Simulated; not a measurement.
# Zn5Y, r2SCAN: a self-consistent calculation at fixed positions

Program: an electronic-structure code (development build), plane waves with its own PAW datasets. The cell is a known structure type with other elements put in, at an estimated volume, with no exact symmetry. It was generated, and needn't be a real material.

## Input

Lengths are in Å, energies in eV and positions fractional. Keys for the starting density, mixing and convergence are left out.

```yaml
crystal:
  lattice:
    - [2.64269046, 4.50746389, -0.02327499]
    - [-2.60199679, 4.48396943, 0.07680926]
    - [-0.0845844, 0.0261211, 4.31236479]
  atoms:
    - { symbol: Zn, position: [0.561695, 0.487099, 0.549015] }
    - { symbol: Zn, position: [0.554855, 0.93417, 0.471643] }
    - { symbol: Zn, position: [0.922083, 0.481406, 0.473114] }
    - { symbol: Zn, position: [0.266703, 0.343597, 0.914643] }
    - { symbol: Zn, position: [0.721607, 0.660013, 0.035252] }
    - { symbol: "Y", position: [0.005332, 0.929774, 0.969881] }
kpoints:
  mp_grid: { grid: [4, 4, 4], shift: [0.0, 0.5, 0.5] }
magnetization:
  spin_polarized: false
scf:
  occupations: { method: fermi_dirac }
  lower_state_search: "off"
hamiltonian:
  pseudopotentials: { kind: paw }
  xc: r2scan
basis:
  ecutwfc: 500
```

## Result

- Free energy: -20485.6415 eV per cell, -3414.2736 eV per atom (its zero depends on the PAW datasets)
- Energy extrapolated to zero smearing: -20485.6137 eV per cell
- Valence electrons: 71
- k-points at the start of the run: 32
- Spin: not polarised

Electrons near each atom are the smooth valence density's integral over a sphere (radii in Å: Zn 1.40, Y 1.40). The spheres may overlap, only waves up to 11 Å⁻¹ are summed, and the values aren't ionic charges.

| Atom | Electrons |
|---|---|
| Zn 1 | 11.95 |
| Zn 2 | 11.66 |
| Zn 3 | 12.33 |
| Zn 4 | 11.43 |
| Zn 5 | 11.92 |
| Y 6 | 8.92 |

Long-wave Fourier components of the smooth valence density, as its integral over the cell times exp(-iG·r), in electrons:

| h k l | d, Å | Re | Im |
|---|---|---|---|
| 1 0 0 | 4.547 | -5.24 | 11.7 |
| 0 1 0 | 4.510 | -15.0 | 5.42 |
| 1 1 0 | 4.495 | -17.0 | -6.83 |
| 0 0 1 | 4.310 | -3.70 | 3.86 |
| 0 1 1 | 3.179 | 10.7 | -1.56 |
| 1 0 -1 | 3.172 | 4.72 | -8.02 |
| 1 1 1 | 3.130 | -4.12 | 13.4 |
| 1 1 -1 | 3.092 | 5.17 | 4.93 |
| 1 0 1 | 3.086 | 17.6 | -10.6 |
| 0 1 -1 | 3.056 | -0.54 | 4.50 |
| 1 -1 0 | 2.621 | 12.0 | -2.30 |
| 2 1 0 | 2.612 | 13.7 | -1.74 |
| 1 2 0 | 2.591 | 9.06 | 6.57 |
| 1 -1 -1 | 2.279 | 20.9 | -6.80 |

This state isn't known to be the ground state.
